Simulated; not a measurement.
# Zn2YV, PBEsol +U: a self-consistent calculation at fixed positions

Program: an electronic-structure code (development build), plane waves with its own PAW datasets. The cell is a known structure type with other elements put in, at an estimated volume. It was generated, and needn't be a real material.

## Input

Lengths are in Å, energies in eV and positions fractional. Keys for the starting density, mixing and convergence are left out.

```yaml
crystal:
  lattice:
    - [3.426805, 0.0, 0.0]
    - [-1.713402, 2.967705, 0.0]
    - [0.0, 0.0, 6.222546]
  atoms:
    - { symbol: Zn, position: [0.3333, 0.6667, 0.235] }
    - { symbol: Zn, position: [0.6667, 0.3333, 0.765] }
    - { symbol: "Y", position: [0.0, 0.0, 0.5] }
    - { symbol: V, position: [0.0, 0.0, 0.0] }
kpoints:
  mp_grid: { grid: [6, 6, 3], shift: [0.0, 0.0, 0.0] }
magnetization:
  spin_polarized: false
scf:
  occupations: { method: fermi_dirac }
  lower_state_search: "off"
hamiltonian:
  pseudopotentials: { kind: paw }
  xc: pbesol
  hubbard:
    projectors: all-electron-ortho-atomic
    sites: [{ species: V, l: d, u_eff: 6.84 }]
basis:
  ecutwfc: 420
```

## Result

- Free energy: -13232.2391 eV per cell, -3308.0598 eV per atom (its zero depends on the PAW datasets)
- Energy extrapolated to zero smearing: -13232.1984 eV per cell
- Valence electrons: 48
- k-points at the start of the run: 34
- Spin: not polarised

Electrons near each atom are the smooth valence density's integral over a sphere (radii in Å: Zn 1.40, Y 1.40, V 1.40). The spheres may overlap, only waves up to 11 Å⁻¹ are summed, and the values aren't ionic charges.

| Atom | Electrons |
|---|---|
| Zn 1 | 11.76 |
| Zn 2 | 11.76 |
| Y 3 | 9.48 |
| V 4 | 12.39 |

Eigenvalues of the Hubbard occupation matrices (for one spin):

- V 4 3d: 0.06 0.06 0.67 0.68 0.72

Long-wave Fourier components of the smooth valence density, as its integral over the cell times exp(-iG·r), in electrons:

| h k l | d, Å | Re | Im |
|---|---|---|---|
| 0 0 1 | 6.223 | 4.59 | 0.00 |
| 0 0 2 | 3.111 | -2.82 | 0.00 |
| 0 1 0 | 2.968 | 5.21 | 0.00 |
| 1 0 0 | 2.968 | 5.21 | 0.00 |
| 1 -1 0 | 2.968 | 5.20 | 0.00 |
| 1 0 1 | 2.679 | -11.2 | 0.00 |
| 1 0 -1 | 2.679 | 15.9 | 0.00 |
| 0 1 1 | 2.679 | 15.9 | 0.00 |
| 0 1 -1 | 2.679 | -11.2 | 0.00 |
| 1 -1 1 | 2.679 | 15.9 | 0.00 |
| 1 -1 -1 | 2.679 | -11.2 | 0.00 |
| 0 1 2 | 2.147 | 18.2 | 0.00 |
| 0 1 -2 | 2.147 | 13.8 | 0.00 |
| 1 0 2 | 2.147 | 13.8 | 0.00 |

A later search on this cell and these settings reached a lower state, so the state above isn't the ground state.
